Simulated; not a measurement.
# Sb4Mo4, r2SCAN: a self-consistent calculation at fixed positions

Program: an electronic-structure code (development build), plane waves with its own PAW datasets. The cell is a known structure type with other elements put in, at an estimated volume. It was generated, and needn't be a real material.

## Input

Lengths are in Å, energies in eV and positions fractional. Keys for the starting density, mixing and convergence are left out.

```yaml
crystal:
  lattice:
    - [1.95435, 3.38503, 0.0]
    - [-1.95435, 3.38503, 0.0]
    - [0.0, 0.0, 13.171782]
  atoms:
    - { symbol: Sb, position: [0.0, 0.0, 0.0] }
    - { symbol: Sb, position: [0.0, 0.0, 0.5] }
    - { symbol: Sb, position: [0.3333, 0.3334, 0.75] }
    - { symbol: Sb, position: [0.6666, 0.6667, 0.25] }
    - { symbol: Mo, position: [0.3333, 0.3334, 0.125] }
    - { symbol: Mo, position: [0.6666, 0.6667, 0.625] }
    - { symbol: Mo, position: [0.3333, 0.3334, 0.375] }
    - { symbol: Mo, position: [0.6667, 0.6667, 0.875] }
kpoints:
  mp_grid: { grid: [5, 5, 2], shift: [0.0, 0.0, 0.5] }
magnetization:
  spin_polarized: false
scf:
  occupations: { method: fermi_dirac }
  lower_state_search: "off"
hamiltonian:
  pseudopotentials: { kind: paw }
  xc: r2scan
basis:
  ecutwfc: 500
```

## Result

- Free energy: -45862.1366 eV per cell, -5732.7671 eV per atom (its zero depends on the PAW datasets)
- Energy extrapolated to zero smearing: -45861.9476 eV per cell
- Valence electrons: 116
- k-points at the start of the run: 25
- Spin: not polarised

Electrons near each atom are the smooth valence density's integral over a sphere (radii in Å: Sb 1.40, Mo 1.40). The spheres may overlap, only waves up to 11 Å⁻¹ are summed, and the values aren't ionic charges.

| Atom | Electrons |
|---|---|
| Sb 1 | 13.32 |
| Sb 2 | 13.33 |
| Sb 3 | 13.30 |
| Sb 4 | 13.30 |
| Mo 5 | 12.55 |
| Mo 6 | 12.55 |
| Mo 7 | 12.55 |
| Mo 8 | 12.55 |

Long-wave Fourier components of the smooth valence density, as its integral over the cell times exp(-iG·r), in electrons:

| h k l | d, Å | Re | Im |
|---|---|---|---|
| 0 0 2 | 6.586 | -0.07 | 0.00 |
| 0 1 0 | 3.385 | -7.51 | 0.01 |
| 1 0 0 | 3.385 | -7.51 | -0.01 |
| 1 1 0 | 3.385 | -7.50 | 0.00 |
| 0 0 4 | 3.293 | 4.53 | 0.00 |
| 0 1 1 | 3.279 | -4.13 | 0.00 |
| 0 1 -1 | 3.279 | 4.13 | 0.00 |
| 1 0 1 | 3.279 | -4.13 | 0.00 |
| 1 0 -1 | 3.279 | 4.13 | 0.00 |
| 1 1 1 | 3.279 | 4.12 | 0.00 |
| 1 1 -1 | 3.279 | -4.13 | 0.01 |
| 0 1 2 | 3.011 | 26.7 | 0.00 |
| 0 1 -2 | 3.011 | 26.7 | 0.00 |
| 1 0 2 | 3.011 | 26.7 | 0.01 |

This state isn't known to be the ground state.
